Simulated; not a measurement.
# Pb2Sb2O4Cl2, r2SCAN: a self-consistent calculation at fixed positions

Program: an electronic-structure code (development build), plane waves with its own PAW datasets. The cell is disordered. It was generated, and needn't be a real material.

## Input

Lengths are in Å, energies in eV and positions fractional. Keys for the starting density, mixing and convergence are left out.

```yaml
crystal:
  lattice:
    - [5.095659, -0.016739, -0.081079]
    - [0.424819, 6.686514, 0.325364]
    - [-0.029251, -0.598652, 5.53976]
  atoms:
    - { symbol: Pb, position: [0.313821, 0.297559, 0.74764] }
    - { symbol: Pb, position: [0.864116, 0.089349, 0.009565] }
    - { symbol: Sb, position: [0.417266, 0.918168, 0.392464] }
    - { symbol: Sb, position: [0.721423, 0.66806, 0.815545] }
    - { symbol: O, position: [0.276858, 0.288266, 0.268977] }
    - { symbol: O, position: [0.353698, 0.57445, 0.097076] }
    - { symbol: O, position: [0.485529, 0.536148, 0.440937] }
    - { symbol: O, position: [0.736707, 0.449684, 0.174114] }
    - { symbol: Cl, position: [0.812583, 0.231817, 0.507535] }
    - { symbol: Cl, position: [0.042047, 0.620362, 0.402995] }
kpoints:
  mp_grid: { grid: [4, 3, 3], shift: [0.0, 0.5, 0.0] }
magnetization:
  spin_polarized: false
scf:
  occupations: { method: cold, width: 0.0182 }
  lower_state_search: "off"
hamiltonian:
  pseudopotentials: { kind: paw }
  xc: r2scan
basis:
  ecutwfc: 500
```

## Result

- Free energy: -41265.8824 eV per cell, -4126.5882 eV per atom (its zero depends on the PAW datasets)
- Energy extrapolated to zero smearing: -41265.8823 eV per cell
- Valence electrons: 96
- k-points at the start of the run: 19
- Spin: not polarised

Electrons near each atom are the smooth valence density's integral over a sphere (radii in Å: Pb 1.40, Sb 1.40, O 0.95, Cl 1.28). The spheres may overlap, only waves up to 11 Å⁻¹ are summed, and the values aren't ionic charges.

| Atom | Electrons |
|---|---|
| Pb 1 | 11.84 |
| Pb 2 | 11.86 |
| Sb 3 | 12.77 |
| Sb 4 | 12.78 |
| O 5 | 5.38 |
| O 6 | 5.35 |
| O 7 | 5.38 |
| O 8 | 5.34 |
| Cl 9 | 6.24 |
| Cl 10 | 6.12 |

Long-wave Fourier components of the smooth valence density, as its integral over the cell times exp(-iG·r), in electrons:

| h k l | d, Å | Re | Im |
|---|---|---|---|
| 0 1 0 | 6.685 | -9.51 | -5.33 |
| 0 0 1 | 5.561 | -2.79 | -4.48 |
| 1 0 0 | 5.087 | -12.4 | 2.84 |
| 0 1 -1 | 4.403 | -1.34 | -0.34 |
| 1 1 0 | 4.166 | -3.15 | -5.67 |
| 0 1 1 | 4.158 | 0.69 | -4.73 |
| 1 -1 0 | 3.939 | 11.6 | 6.84 |
| 1 0 -1 | 3.786 | 16.6 | 9.47 |
| 1 0 1 | 3.722 | 1.41 | 14.0 |
| 1 1 -1 | 3.418 | 11.0 | 15.2 |
| 0 2 0 | 3.342 | -0.53 | -8.54 |
| 1 1 1 | 3.257 | 3.32 | -5.51 |
| 1 -1 1 | 3.247 | 16.0 | 24.5 |
| 1 -1 -1 | 3.183 | 11.0 | -10.9 |

This state isn't known to be the ground state.
